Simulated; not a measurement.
# Cu8Tb4Ir4, PBE: a self-consistent calculation at fixed positions

Program: an electronic-structure code (development build), plane waves with its own PAW datasets. The cell is disordered. It was generated, and needn't be a real material.

## Input

Lengths are in Å, energies in eV and positions fractional. Keys for the starting density, mixing and convergence are left out.

```yaml
crystal:
  lattice:
    - [6.263793, 0.487054, -0.508688]
    - [-0.828982, 6.630004, -0.19746]
    - [-0.470893, 0.133805, 6.568918]
  atoms:
    - { symbol: Cu, position: [0.374708, 0.642043, 0.881776] }
    - { symbol: Cu, position: [0.730361, 0.505288, 0.734611] }
    - { symbol: Cu, position: [0.113318, 0.39647, 0.957299] }
    - { symbol: Cu, position: [0.242845, 0.282759, 0.380771] }
    - { symbol: Cu, position: [0.892121, 0.209329, 0.210942] }
    - { symbol: Cu, position: [0.631556, 0.593288, 0.172223] }
    - { symbol: Cu, position: [0.317047, 0.031916, 0.631763] }
    - { symbol: Cu, position: [0.962744, 0.250986, 0.635359] }
    - { symbol: Tb, position: [0.513386, 0.254801, 0.961717] }
    - { symbol: Tb, position: [0.724763, 0.919625, 0.765051] }
    - { symbol: Tb, position: [0.404629, 0.660506, 0.47457] }
    - { symbol: Tb, position: [0.993282, 0.819586, 0.245046] }
    - { symbol: Ir, position: [0.042722, 0.69043, 0.656567] }
    - { symbol: Ir, position: [0.594152, 0.972584, 0.272667] }
    - { symbol: Ir, position: [0.137692, 0.032327, 0.931929] }
    - { symbol: Ir, position: [0.629864, 0.319678, 0.414967] }
kpoints:
  mp_grid: { grid: [3, 3, 3], shift: [0.5, 0.0, 0.0] }
magnetization:
  spin_polarized: false
scf:
  occupations: { method: fermi_dirac }
  lower_state_search: "off"
hamiltonian:
  pseudopotentials: { kind: paw }
  xc: pbe
basis:
  ecutwfc: 420
```

## Result

- Free energy: -140494.8117 eV per cell, -8780.9257 eV per atom (its zero depends on the PAW datasets)
- Energy extrapolated to zero smearing: -140493.2360 eV per cell
- Valence electrons: 296
- k-points at the start of the run: 14
- Spin: not polarised

Electrons near each atom are the smooth valence density's integral over a sphere (radii in Å: Cu 1.40, Tb 1.40, Ir 1.40). The spheres may overlap, only waves up to 11 Å⁻¹ are summed, and the values aren't ionic charges.

| Atom | Electrons |
|---|---|
| Cu 1 | 18.75 |
| Cu 2 | 18.93 |
| Cu 3 | 18.68 |
| Cu 4 | 18.64 |
| Cu 5 | 18.86 |
| Cu 6 | 18.82 |
| Cu 7 | 18.74 |
| Cu 8 | 18.76 |
| Tb 9 | 17.19 |
| Tb 10 | 17.10 |
| Tb 11 | 17.24 |
| Tb 12 | 17.09 |
| Ir 13 | 16.00 |
| Ir 14 | 16.03 |
| Ir 15 | 16.07 |
| Ir 16 | 16.23 |

Long-wave Fourier components of the smooth valence density, as its integral over the cell times exp(-iG·r), in electrons:

| h k l | d, Å | Re | Im |
|---|---|---|---|
| 0 1 0 | 6.678 | -9.72 | -21.9 |
| 0 0 1 | 6.513 | -3.51 | 13.3 |
| 1 0 0 | 6.226 | -3.51 | 0.81 |
| 1 0 -1 | 4.881 | -13.4 | -7.37 |
| 0 1 -1 | 4.679 | 5.32 | 6.04 |
| 1 -1 0 | 4.659 | 14.1 | 10.6 |
| 0 1 1 | 4.646 | -18.2 | -5.49 |
| 1 1 0 | 4.455 | 12.3 | -25.7 |
| 1 0 1 | 4.197 | 18.7 | 9.87 |
| 1 -1 -1 | 3.998 | 4.76 | 24.5 |
| 1 1 -1 | 3.886 | -13.5 | 17.2 |
| 1 -1 1 | 3.610 | 20.4 | -6.91 |
| 1 1 1 | 3.499 | 17.5 | -0.24 |
| 0 2 0 | 3.339 | -20.5 | -12.3 |

This state isn't known to be the ground state.
